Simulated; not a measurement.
# Si2S2Hf2, r2SCAN: a self-consistent calculation at fixed positions

Program: an electronic-structure code (development build), plane waves with its own PAW datasets. The cell is a slab in vacuum. It was generated, and needn't be a real material.

## Input

Lengths are in Å, energies in eV and positions fractional. Keys for the starting density, mixing and convergence are left out.

```yaml
crystal:
  lattice:
    - [3.493795, 0.0, 0.0]
    - [-0.065867, -7.859357, 0.0]
    - [0.0, 0.0, 18.84374556]
  atoms:
    - { symbol: Si, position: [0.989034, 0.995956, 0.54892195] }
    - { symbol: Si, position: [0.510648, 0.963401, 0.45107805] }
    - { symbol: S, position: [0.95945, 0.61431, 0.45217103] }
    - { symbol: S, position: [0.485747, 0.391445, 0.53673406] }
    - { symbol: Hf, position: [0.025935, 0.273701, 0.45993658] }
    - { symbol: Hf, position: [0.546724, 0.756745, 0.54091813] }
kpoints:
  mp_grid: { grid: [5, 3, 1], shift: [0.5, 0.5, 0.0] }
magnetization:
  spin_polarized: false
scf:
  occupations: { method: fermi_dirac }
  lower_state_search: "off"
hamiltonian:
  pseudopotentials: { kind: paw }
  xc: r2scan
efield:
  axis: 3
  dipole_correction: true
basis:
  ecutwfc: 500
```

## Result

- Free energy: -34555.6318 eV per cell, -5759.2720 eV per atom (its zero depends on the PAW datasets)
- Energy extrapolated to zero smearing: -34555.5908 eV per cell
- Valence electrons: 72
- k-points at the start of the run: 8
- Spin: not polarised

Electrons near each atom are the smooth valence density's integral over a sphere (radii in Å: Si 1.40, S 1.32, Hf 1.40). The spheres may overlap, only waves up to 11 Å⁻¹ are summed, and the values aren't ionic charges.

| Atom | Electrons |
|---|---|
| Si 1 | 3.49 |
| Si 2 | 3.39 |
| S 3 | 5.35 |
| S 4 | 5.45 |
| Hf 5 | 23.95 |
| Hf 6 | 24.20 |

Long-wave Fourier components of the smooth valence density, as the integral over the cell of the density times exp(-iG·r), in electrons:

| h k l | d, Å | Re | Im |
|---|---|---|---|
| 0 0 1 | 18.844 | -68.4 | -0.26 |
| 0 0 2 | 9.422 | 58.5 | 0.41 |
| 0 1 0 | 7.859 | -4.06 | 1.30 |
| 0 1 1 | 7.254 | -5.67 | 0.33 |
| 0 1 -1 | 7.254 | 13.7 | -2.57 |
| 0 0 3 | 6.281 | -44.5 | -0.40 |
| 0 1 2 | 6.035 | 14.5 | -2.01 |
| 0 1 -2 | 6.035 | -22.3 | 3.28 |
| 0 1 3 | 4.907 | -21.8 | 3.42 |
| 0 1 -3 | 4.907 | 28.7 | -3.44 |
| 0 0 4 | 4.711 | 28.8 | 0.26 |
| 0 1 4 | 4.041 | 27.0 | -4.34 |
| 0 1 -4 | 4.041 | -32.4 | 3.16 |
| 0 2 0 | 3.930 | -34.2 | 8.51 |

This state isn't known to be the ground state.
